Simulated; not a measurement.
# Sr4Zn2N4, a composed functional: a self-consistent calculation at fixed positions

Program: an electronic-structure code (development build), plane waves with its own PAW datasets. The cell is strained, with displaced atoms. It was generated, and needn't be a real material.

## Input

Lengths are in Å, energies in eV and positions fractional. Keys for the starting density, mixing and convergence are left out.

```yaml
crystal:
  lattice:
    - [-0.033754, 7.761425, 0.012341]
    - [3.957184, -0.016877, -0.011727]
    - [1.98982, 1.92157, -6.5414]
  atoms:
    - { symbol: Sr, position: [0.161014, 0.347015, 0.321796] }
    - { symbol: Sr, position: [0.673473, 0.363485, 0.305199] }
    - { symbol: Sr, position: [0.334813, 0.659651, 0.685352] }
    - { symbol: Sr, position: [0.829183, 0.638442, 0.699116] }
    - { symbol: Zn, position: [0.993765, 0.00625, 0.004384] }
    - { symbol: Zn, position: [0.497369, 0.01659, 0.966348] }
    - { symbol: "N", position: [0.080499, 0.130876, 0.680721] }
    - { symbol: "N", position: [0.57786, 0.141715, 0.703282] }
    - { symbol: "N", position: [0.432872, 0.891577, 0.297384] }
    - { symbol: "N", position: [0.926893, 0.860953, 0.286901] }
kpoints:
  mp_grid: { grid: [3, 5, 3], shift: [0.0, 0.0, 0.5] }
magnetization:
  spin_polarized: false
scf:
  occupations: { method: fermi_dirac, width: 0.0715 }
  lower_state_search: "off"
hamiltonian:
  pseudopotentials: { kind: paw }
  xc: { exchange: rpbe, correlation: lda }
basis:
  ecutwfc: 420
```

## Result

- Free energy: -22664.9223 eV per cell, -2266.4922 eV per atom (its zero depends on the PAW datasets)
- Energy extrapolated to zero smearing: -22664.9220 eV per cell
- Valence electrons: 84
- k-points at the start of the run: 23
- Spin: not polarised

Electrons near each atom are the smooth valence density's integral over a sphere (radii in Å: Sr 1.40, Zn 1.40, N 1.02). The spheres may overlap, only waves up to 11 Å⁻¹ are summed, and the values aren't ionic charges.

| Atom | Electrons |
|---|---|
| Sr 1 | 8.14 |
| Sr 2 | 8.10 |
| Sr 3 | 8.11 |
| Sr 4 | 8.07 |
| Zn 5 | 11.61 |
| Zn 6 | 11.86 |
| N 7 | 4.71 |
| N 8 | 4.89 |
| N 9 | 4.66 |
| N 10 | 4.78 |

Long-wave Fourier components of the smooth valence density, as the integral over the cell of the density times exp(-iG·r), in electrons:

| h k l | d, Å | Re | Im |
|---|---|---|---|
| 1 0 0 | 7.447 | 0.17 | 0.77 |
| 0 0 1 | 6.538 | 3.38 | 1.83 |
| 1 0 1 | 5.788 | 0.19 | -1.46 |
| 1 0 -1 | 4.344 | -0.54 | 4.39 |
| 0 1 1 | 3.794 | 14.7 | 0.90 |
| 0 1 0 | 3.781 | 16.1 | -1.68 |
| 2 0 0 | 3.723 | 16.7 | 0.42 |
| 2 0 1 | 3.717 | 14.0 | 2.90 |
| 1 -1 0 | 3.502 | -0.41 | -1.51 |
| 1 1 1 | 3.484 | 0.36 | 0.70 |
| 1 0 2 | 3.362 | 0.97 | -5.97 |
| 1 -1 -1 | 3.286 | -0.03 | 1.34 |
| 0 0 2 | 3.269 | -10.9 | 2.40 |
| 1 1 0 | 3.254 | -0.61 | -0.62 |

This state isn't known to be the ground state.
